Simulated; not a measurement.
# MgCa, r2SCAN: a self-consistent calculation at fixed positions

Program: an electronic-structure code (development build), plane waves with its own PAW datasets. The cell is a known structure type with other elements put in, at an estimated volume. It was generated, and needn't be a real material.

## Input

Lengths are in Å, energies in eV and positions fractional. Keys for the starting density, mixing and convergence are left out.

```yaml
crystal:
  lattice:
    - [0.0, 2.644209, 2.644209]
    - [2.644209, 0.0, 2.644209]
    - [2.644209, 2.644209, 0.0]
  atoms:
    - { symbol: Mg, position: [0.0, 0.0, 0.0] }
    - { symbol: Ca, position: [0.5, 0.5, 0.5] }
kpoints:
  mp_grid: { grid: [6, 6, 6], shift: [0.0, 0.0, 0.0] }
magnetization:
  spin_polarized: false
scf:
  occupations: { method: fermi_dirac }
  lower_state_search: "off"
hamiltonian:
  pseudopotentials: { kind: paw }
  xc: r2scan
basis:
  ecutwfc: 500
```

## Result

- Free energy: -3744.9112 eV per cell, -1872.4556 eV per atom (its zero depends on the PAW datasets)
- Energy extrapolated to zero smearing: -3744.8850 eV per cell
- Valence electrons: 20
- k-points at the start of the run: 16
- Spin: not polarised

Electrons near each atom are the smooth valence density's integral over a sphere (radii in Å: Mg 1.40, Ca 1.40). The spheres may overlap, only waves up to 11 Å⁻¹ are summed, and the values aren't ionic charges.

| Atom | Electrons |
|---|---|
| Mg 1 | 9.30 |
| Ca 2 | 8.86 |

Long-wave Fourier components of the smooth valence density, as its integral over the cell times exp(-iG·r), in electrons:

| h k l | d, Å | Re | Im |
|---|---|---|---|
| 0 0 1 | 3.053 | 1.42 | 0.00 |
| 0 1 0 | 3.053 | 1.42 | 0.00 |
| 1 0 0 | 3.053 | 1.42 | 0.00 |
| 1 1 1 | 3.053 | 1.42 | 0.00 |
| 0 1 1 | 2.644 | 11.5 | 0.00 |
| 1 0 1 | 2.644 | 11.5 | 0.00 |
| 1 1 0 | 2.644 | 11.5 | 0.00 |
| 0 1 -1 | 1.870 | 8.79 | 0.00 |
| 1 0 -1 | 1.870 | 8.79 | 0.00 |
| 1 1 2 | 1.870 | 8.79 | 0.00 |
| 1 -1 0 | 1.870 | 8.79 | 0.00 |
| 1 2 1 | 1.870 | 8.79 | 0.00 |
| 2 1 1 | 1.870 | 8.79 | 0.00 |
| 0 1 2 | 1.595 | 2.51 | 0.00 |

This state isn't known to be the ground state.
